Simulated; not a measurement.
# Rh3La, PBEsol: a self-consistent calculation at fixed positions

Program: an electronic-structure code (development build), plane waves with its own PAW datasets. The cell is a known structure type with other elements put in, then strained and with its atoms displaced. It was generated, and needn't be a real material.

## Input

Lengths are in Å, energies in eV and positions fractional. Keys for the starting density, mixing and convergence are left out.

```yaml
crystal:
  lattice:
    - [4.128182, -0.080332, -0.075252]
    - [-0.080332, 4.212916, 0.078882]
    - [-0.075252, 0.078882, 4.074573]
  atoms:
    - { symbol: Rh, position: [0.983961, 0.507902, 0.499203] }
    - { symbol: Rh, position: [0.494183, 0.004724, 0.493164] }
    - { symbol: Rh, position: [0.495379, 0.499655, 0.991938] }
    - { symbol: La, position: [0.992173, 0.99692, 0.005733] }
kpoints:
  mp_grid: { grid: [5, 4, 5], shift: [0.5, 0.0, 0.5] }
magnetization:
  spin_polarized: false
scf:
  occupations: { method: gaussian, width: 0.1202 }
  lower_state_search: "off"
hamiltonian:
  pseudopotentials: { kind: paw }
  xc: pbesol
basis:
  ecutwfc: 420
```

## Result

- Free energy: -25178.5498 eV per cell, -6294.6374 eV per atom (its zero depends on the PAW datasets)
- Energy extrapolated to zero smearing: -25178.5338 eV per cell
- Valence electrons: 62
- k-points at the start of the run: 51
- Spin: not polarised

Electrons near each atom are the smooth valence density's integral over a sphere (radii in Å: Rh 1.40, La 1.40). The spheres may overlap, only waves up to 11 Å⁻¹ are summed, and the values aren't ionic charges.

| Atom | Electrons |
|---|---|
| Rh 1 | 16.20 |
| Rh 2 | 16.21 |
| Rh 3 | 16.19 |
| La 4 | 8.55 |

Long-wave Fourier components of the smooth valence density, as its integral over the cell times exp(-iG·r), in electrons:

| h k l | d, Å | Re | Im |
|---|---|---|---|
| 0 1 0 | 4.208 | -6.89 | 0.36 |
| 1 0 0 | 4.124 | -6.96 | 0.77 |
| 0 0 1 | 4.070 | -6.91 | -0.19 |
| 1 -1 0 | 3.002 | -6.51 | -1.91 |
| 0 1 1 | 2.982 | -6.63 | -1.25 |
| 1 0 -1 | 2.950 | -6.57 | -0.51 |
| 1 1 0 | 2.892 | -6.59 | -0.02 |
| 0 1 -1 | 2.873 | -6.55 | 0.89 |
| 1 0 1 | 2.847 | -6.48 | -1.03 |
| 1 -1 -1 | 2.479 | 29.2 | 1.46 |
| 1 1 1 | 2.358 | 27.4 | 1.64 |
| 1 -1 1 | 2.358 | 27.2 | 2.84 |
| 1 1 -1 | 2.357 | 27.4 | 0.16 |
| 0 2 0 | 2.104 | 23.2 | -1.05 |

This state isn't known to be the ground state.
